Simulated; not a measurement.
# NdS2Rb, r2SCAN +U: a self-consistent calculation at fixed positions

Program: an electronic-structure code (development build), plane waves with its own PAW datasets. The cell is strained, with displaced atoms. It was generated, and needn't be a real material.

## Input

Lengths are in Å, energies in eV and positions fractional. Keys for the starting density, mixing and convergence are left out.

```yaml
crystal:
  lattice:
    - [1.98369, 3.605706, 0.008814]
    - [-2.087592, 3.665693, -0.018244]
    - [-2.003723, 1.231984, 7.69282]
  atoms:
    - { symbol: Nd, position: [0.52039, 0.988299, 0.511791] }
    - { symbol: S, position: [0.246816, 0.515765, 0.697528] }
    - { symbol: S, position: [0.77121, 0.45168, 0.302299] }
    - { symbol: Rb, position: [0.984248, 0.979681, 0.002698] }
kpoints:
  mp_grid: { grid: [5, 5, 3], shift: [0.0, 0.0, 0.0] }
magnetization:
  spin_polarized: true
scf:
  occupations: { method: fermi_dirac, width: 0.0219 }
hamiltonian:
  pseudopotentials: { kind: paw }
  xc: r2scan
  hubbard:
    projectors: all-electron-ortho-atomic
    sites: [{ species: Nd, l: f, u_eff: 5.2 }]
basis:
  ecutwfc: 500
```

## Result

- Free energy: -12442.9267 eV per cell, -3110.7317 eV per atom (its zero depends on the PAW datasets)
- Energy extrapolated to zero smearing: -12442.9267 eV per cell
- Valence electrons: 35
- k-points at the start of the run: 38
- Spin: collinear
- Total spin moment of the cell: about 3.0 μB

Electrons near each atom are the smooth valence density's integral over a sphere (radii in Å: Nd 1.40, S 1.32, Rb 1.40). The spheres may overlap, only waves up to 11 Å⁻¹ are summed, and the values aren't ionic charges. The spin moments are the program's own, from other spheres that don't overlap.

| Atom | Electrons | Spin moment, μB |
|---|---|---|
| Nd 1 | 11.40 | 2.98 |
| S 2 | 5.45 | -0.03 |
| S 3 | 5.38 | -0.03 |
| Rb 4 | 7.48 | 0.00 |

Eigenvalues of the Hubbard occupation matrices (spin up; spin down):

- Nd 1 4f: 0.00 0.02 0.02 0.02 1.00 1.00 1.00; 0.00 0.00 0.00 0.00 0.01 0.01 0.01

Long-wave Fourier components of the smooth valence density, as its integral over the cell times exp(-iG·r), in electrons:

| h k l | d, Å | Re | Im |
|---|---|---|---|
| 0 0 1 | 7.707 | -7.84 | 0.72 |
| 0 0 2 | 3.854 | 7.63 | -1.43 |
| 1 1 0 | 3.592 | -1.97 | 1.63 |
| 0 1 1 | 3.546 | -1.84 | 0.65 |
| 1 0 0 | 3.474 | -2.07 | 1.43 |
| 1 1 1 | 3.465 | 5.75 | -0.27 |
| 0 1 0 | 3.446 | 5.87 | 0.50 |
| 1 0 -1 | 3.348 | 5.86 | 0.50 |
| 1 1 -1 | 3.080 | 16.0 | 1.41 |
| 0 1 2 | 3.036 | 15.7 | 0.43 |
| 1 0 1 | 3.013 | 15.6 | -1.24 |
| 0 1 -1 | 2.856 | 0.32 | -0.07 |
| 1 1 2 | 2.854 | 0.38 | 2.11 |
| 1 0 -2 | 2.781 | 0.40 | 0.24 |

This state isn't known to be the ground state. An open f shell has many self-consistent states, and a run often ends in a higher one.
